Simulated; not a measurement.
# Br2CH2, HSE06: a self-consistent calculation at fixed positions

Program: an electronic-structure code (development build), plane waves with its own PAW datasets. The cell is a known structure type with other elements put in, then strained and with its atoms displaced. It was generated, and needn't be a real material.

## Input

Lengths are in Å, energies in eV and positions fractional. Keys for the starting density, mixing and convergence are left out.

```yaml
crystal:
  lattice:
    - [-3.314396, 0.001439, 2.155273]
    - [3.314609, -0.010563, 2.1556]
    - [-0.010622, 5.938913, 2.142872]
  atoms:
    - { symbol: Br, position: [0.107508, 0.110449, 0.27405] }
    - { symbol: Br, position: [0.371081, 0.35657, 0.722795] }
    - { symbol: C, position: [0.987063, 0.942064, 0.000323] }
    - { symbol: H, position: [0.757974, 0.011463, 0.979112] }
    - { symbol: H, position: [0.996174, 0.767841, 0.002895] }
kpoints:
  mp_grid: { grid: [3, 3, 2], shift: [0, 0, 0] }
magnetization:
  spin_polarized: false
scf:
  occupations: { method: fermi_dirac }
hamiltonian:
  pseudopotentials: { kind: paw }
  xc: hse06
basis:
  ecutwfc: 420
```

## Result

The hybrid ran on the mesh above. Its free energy and density were then corrected to a 5×5×3 mesh, by adding the change that a PBE run showed between the two meshes.

- Free energy: -5846.8863 eV per cell, -1169.3773 eV per atom (its zero depends on the PAW datasets)
- Valence electrons: 20
- k-points at the start of the run: 10
- Spin: not polarised

Electrons near each atom are the smooth valence density's integral over a sphere (radii in Å: Br 1.40, C 1.06, H 0.66). The spheres may overlap, only waves up to 11 Å⁻¹ are summed, and the values aren't ionic charges.

| Atom | Electrons |
|---|---|
| Br 1 | 6.10 |
| Br 2 | 6.13 |
| C 3 | 4.53 |
| H 4 | 0.90 |
| H 5 | 1.54 |

Long-wave Fourier components of the smooth valence density, as its integral over the cell times exp(-iG·r), in electrons:

| h k l | d, Å | Re | Im |
|---|---|---|---|
| 0 0 1 | 5.943 | 3.33 | 0.07 |
| 0 1 0 | 3.463 | 3.71 | -3.41 |
| 1 0 0 | 3.459 | 3.67 | -3.82 |
| 1 0 1 | 3.456 | 3.58 | -3.44 |
| 0 1 1 | 3.453 | 3.62 | -2.33 |
| 1 -1 0 | 3.314 | 9.03 | -0.98 |
| 0 0 2 | 2.972 | -1.87 | -0.01 |
| 1 -1 1 | 2.899 | 1.74 | -0.59 |
| 1 -1 -1 | 2.890 | 1.35 | -0.58 |
| 0 1 -1 | 2.678 | 2.08 | 4.90 |
| 1 0 -1 | 2.672 | 2.47 | 4.48 |
| 1 0 2 | 2.668 | 2.17 | 4.62 |
| 0 1 2 | 2.663 | 1.98 | 5.48 |
| 1 -1 2 | 2.217 | -0.91 | -0.49 |

This state isn't known to be the ground state.
